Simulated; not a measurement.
# Cr2O4, r2SCAN: a self-consistent calculation at fixed positions

Program: an electronic-structure code (development build), plane waves with its own PAW datasets. The cell is a known structure type with other elements put in, at an estimated volume. It was generated, and needn't be a real material.

## Input

Lengths are in Å, energies in eV and positions fractional. Keys for the starting density, mixing and convergence are left out.

```yaml
crystal:
  lattice:
    - [4.46269709, 0.0, 0.0]
    - [0.0, 4.46269709, 0.0]
    - [0.0, 0.0, 2.93356141]
  atoms:
    - { symbol: Cr, position: [0.0, 0.0, 0.0], spin: 2.0 }
    - { symbol: Cr, position: [0.5, 0.5, 0.5], spin: 2.0 }
    - { symbol: O, position: [0.304, 0.304, 0.0] }
    - { symbol: O, position: [0.696, 0.696, 0.0] }
    - { symbol: O, position: [0.804, 0.196, 0.5] }
    - { symbol: O, position: [0.196, 0.804, 0.5] }
kpoints:
  mp_grid: { grid: [4, 4, 6], shift: [0.0, 0.0, 0.0] }
magnetization:
  spin_polarized: true
scf:
  occupations: { method: gaussian, width: 0.0153 }
hamiltonian:
  pseudopotentials: { kind: paw }
  xc: r2scan
basis:
  ecutwfc: 500
```

## Result

- Free energy: -9042.4139 eV per cell, -1507.0690 eV per atom (its zero depends on the PAW datasets)
- Energy extrapolated to zero smearing: -9042.4137 eV per cell
- Valence electrons: 52
- k-points at the start of the run: 24
- Spin: collinear
- Total spin moment of the cell: about 4.0 μB

Electrons near each atom are the smooth valence density's integral over a sphere (radii in Å: Cr 1.40, O 0.95). The spheres may overlap, only waves up to 11 Å⁻¹ are summed, and the values aren't ionic charges. The spin moments are the program's own, from other spheres that don't overlap.

| Atom | Electrons | Spin moment, μB |
|---|---|---|
| Cr 1 | 14.50 | 1.89 |
| Cr 2 | 14.50 | 1.89 |
| O 3 | 5.75 | -0.13 |
| O 4 | 5.75 | -0.13 |
| O 5 | 5.75 | -0.13 |
| O 6 | 5.75 | -0.13 |

Long-wave Fourier components of the smooth valence density, as its integral over the cell times exp(-iG·r), in electrons:

| h k l | d, Å | Re | Im |
|---|---|---|---|
| 1 1 0 | 3.156 | 20.9 | 0.00 |
| 1 -1 0 | 3.156 | 20.9 | 0.00 |
| 0 1 1 | 2.451 | 10.8 | 0.00 |
| 0 1 -1 | 2.451 | 10.8 | 0.00 |
| 1 0 1 | 2.451 | 10.8 | 0.00 |
| 1 0 -1 | 2.451 | 10.8 | 0.00 |
| 0 2 0 | 2.231 | 3.91 | 0.00 |
| 2 0 0 | 2.231 | 3.91 | 0.00 |
| 1 1 1 | 2.149 | -11.8 | 0.00 |
| 1 1 -1 | 2.149 | -11.8 | 0.00 |
| 1 -1 1 | 2.149 | 11.8 | 0.00 |
| 1 -1 -1 | 2.149 | 11.8 | 0.00 |
| 1 2 0 | 1.996 | 7.20 | 0.00 |
| 1 -2 0 | 1.996 | -7.20 | 0.00 |

This state isn't known to be the ground state.
